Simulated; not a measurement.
# Cd2N4Br4, PBE: a self-consistent calculation at fixed positions

Program: an electronic-structure code (development build), plane waves with its own PAW datasets. The cell is strained, with displaced atoms. It was generated, and needn't be a real material.

## Input

Lengths are in Å, energies in eV and positions fractional. Keys for the starting density, mixing and convergence are left out.

```yaml
crystal:
  lattice:
    - [4.546576, 4.422352, 0.052386]
    - [4.3769, -4.303286, -4.2729]
    - [-4.35691, 4.182077, -4.126745]
  atoms:
    - { symbol: Cd, position: [0.995455, 0.995192, 0.99485] }
    - { symbol: Cd, position: [0.985783, 0.504459, 0.496903] }
    - { symbol: "N", position: [0.248252, 0.867994, 0.122326] }
    - { symbol: "N", position: [0.2504, 0.371906, 0.624583] }
    - { symbol: "N", position: [0.753829, 0.629222, 0.377] }
    - { symbol: "N", position: [0.74853, 0.120972, 0.869754] }
    - { symbol: Br, position: [0.233431, 0.357962, 0.119465] }
    - { symbol: Br, position: [0.223778, 0.876161, 0.645045] }
    - { symbol: Br, position: [0.772457, 0.147862, 0.365258] }
    - { symbol: Br, position: [0.762601, 0.64006, 0.863122] }
kpoints:
  mp_grid: { grid: [3, 3, 3], shift: [0.0, 0.5, 0.0] }
magnetization:
  spin_polarized: false
scf:
  occupations: { method: fermi_dirac }
  lower_state_search: "off"
hamiltonian:
  pseudopotentials: { kind: paw }
  xc: pbe
basis:
  ecutwfc: 420
```

## Result

- Free energy: -29154.7580 eV per cell, -2915.4758 eV per atom (its zero depends on the PAW datasets)
- Energy extrapolated to zero smearing: -29154.2320 eV per cell
- Valence electrons: 88
- k-points at the start of the run: 14
- Spin: not polarised

Electrons near each atom are the smooth valence density's integral over a sphere (radii in Å: Cd 1.40, N 1.02, Br 1.40). The spheres may overlap, only waves up to 11 Å⁻¹ are summed, and the values aren't ionic charges.

| Atom | Electrons |
|---|---|
| Cd 1 | 18.70 |
| Cd 2 | 18.72 |
| N 3 | 4.14 |
| N 4 | 4.12 |
| N 5 | 4.20 |
| N 6 | 4.16 |
| Br 7 | 5.83 |
| Br 8 | 5.85 |
| Br 9 | 5.86 |
| Br 10 | 5.86 |

Long-wave Fourier components of the smooth valence density, as its integral over the cell times exp(-iG·r), in electrons:

| h k l | d, Å | Re | Im |
|---|---|---|---|
| 0 1 0 | 6.991 | 0.36 | 0.67 |
| 0 0 1 | 6.834 | 0.53 | 1.11 |
| 1 0 0 | 6.339 | 38.5 | 2.14 |
| 0 1 -1 | 6.085 | 38.2 | -1.05 |
| 1 0 -1 | 4.719 | -0.67 | -1.98 |
| 1 1 0 | 4.701 | -0.02 | -0.36 |
| 1 -1 0 | 4.691 | 0.84 | -2.38 |
| 1 0 1 | 4.580 | 0.03 | -1.65 |
| 1 1 -1 | 4.454 | 31.0 | 1.78 |
| 1 -1 1 | 4.329 | 33.9 | 3.83 |
| 0 1 1 | 4.199 | 30.1 | 1.69 |
| 0 2 -1 | 3.688 | 0.10 | 0.83 |
| 0 1 -2 | 3.618 | -0.56 | 0.06 |
| 1 -1 -1 | 3.529 | 27.7 | 0.81 |

This state isn't known to be the ground state.
